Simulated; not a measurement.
# Y2As2O8F, a composed functional: a self-consistent calculation at fixed positions

Program: an electronic-structure code (development build), plane waves with its own PAW datasets. The cell is a crystal's, with a point defect. It was generated, and needn't be a real material.

## Input

Lengths are in Å, energies in eV and positions fractional. Keys for the starting density, mixing and convergence are left out.

```yaml
crystal:
  lattice:
    - [-3.427886, 3.633621, 3.383235]
    - [3.353756, -3.411417, 3.057545]
    - [3.585152, 3.568683, -3.139019]
  atoms:
    - { symbol: "Y", position: [0.996884, 0.021041, 0.025137] }
    - { symbol: "Y", position: [0.773702, 0.272375, 0.543288] }
    - { symbol: As, position: [0.497847, 0.512995, 0.996467] }
    - { symbol: As, position: [0.266685, 0.791656, 0.548977] }
    - { symbol: O, position: [0.51771, 0.325444, 0.189631] }
    - { symbol: O, position: [0.027424, 0.365482, 0.290392] }
    - { symbol: O, position: [0.111521, 0.279634, 0.814853] }
    - { symbol: O, position: [0.099313, 0.758029, 0.70777] }
    - { symbol: O, position: [0.285572, 0.955732, 0.355612] }
    - { symbol: O, position: [0.776691, 0.601293, 0.852481] }
    - { symbol: O, position: [0.668134, 0.961527, 0.688357] }
    - { symbol: O, position: [0.6999, 0.859916, 0.186304] }
    - { symbol: F, position: [0.244491, 0.143996, 0.572634] }
kpoints:
  mp_grid: { grid: [4, 4, 4], shift: [0.5, 0.0, 0.0] }
magnetization:
  spin_polarized: false
scf:
  occupations: { method: fermi_dirac }
  lower_state_search: "off"
hamiltonian:
  pseudopotentials: { kind: paw }
  xc: { exchange: r2scan, correlation: pbe }
basis:
  ecutwfc: 500
```

## Result

- Free energy: -22803.3598 eV per cell, -1754.1046 eV per atom (its zero depends on the PAW datasets)
- Energy extrapolated to zero smearing: -22803.2888 eV per cell
- Valence electrons: 107
- k-points at the start of the run: 32
- Spin: not polarised

Electrons near each atom are the smooth valence density's integral over a sphere (radii in Å: Y 1.40, As 1.40, O 0.95, F 0.96). The spheres may overlap, only waves up to 11 Å⁻¹ are summed, and the values aren't ionic charges.

| Atom | Electrons |
|---|---|
| Y 1 | 9.43 |
| Y 2 | 9.02 |
| As 3 | 15.40 |
| As 4 | 16.14 |
| O 5 | 5.72 |
| O 6 | 5.71 |
| O 7 | 5.73 |
| O 8 | 5.98 |
| O 9 | 5.87 |
| O 10 | 5.80 |
| O 11 | 5.70 |
| O 12 | 5.90 |
| F 13 | 6.80 |

Long-wave Fourier components of the smooth valence density, as its integral over the cell times exp(-iG·r), in electrons:

| h k l | d, Å | Re | Im |
|---|---|---|---|
| 0 0 1 | 5.106 | -3.39 | 7.71 |
| 1 0 0 | 4.964 | -0.35 | -7.58 |
| 1 -1 0 | 4.878 | 5.27 | -3.20 |
| 1 0 -1 | 4.775 | -8.07 | 9.22 |
| 0 1 0 | 4.655 | 4.01 | 0.50 |
| 0 1 -1 | 4.634 | -9.71 | -1.87 |
| 1 -1 1 | 3.592 | 37.8 | 3.23 |
| 1 -1 -1 | 3.466 | 33.7 | 9.14 |
| 1 1 -1 | 3.214 | 1.80 | 6.61 |
| 1 0 1 | 2.962 | -3.24 | 20.4 |
| 2 -1 0 | 2.898 | -17.9 | 10.5 |
| 0 1 1 | 2.858 | -20.4 | -1.50 |
| 0 1 -2 | 2.843 | -4.89 | 12.3 |
| 1 0 -2 | 2.841 | -8.18 | -14.1 |

This state isn't known to be the ground state.
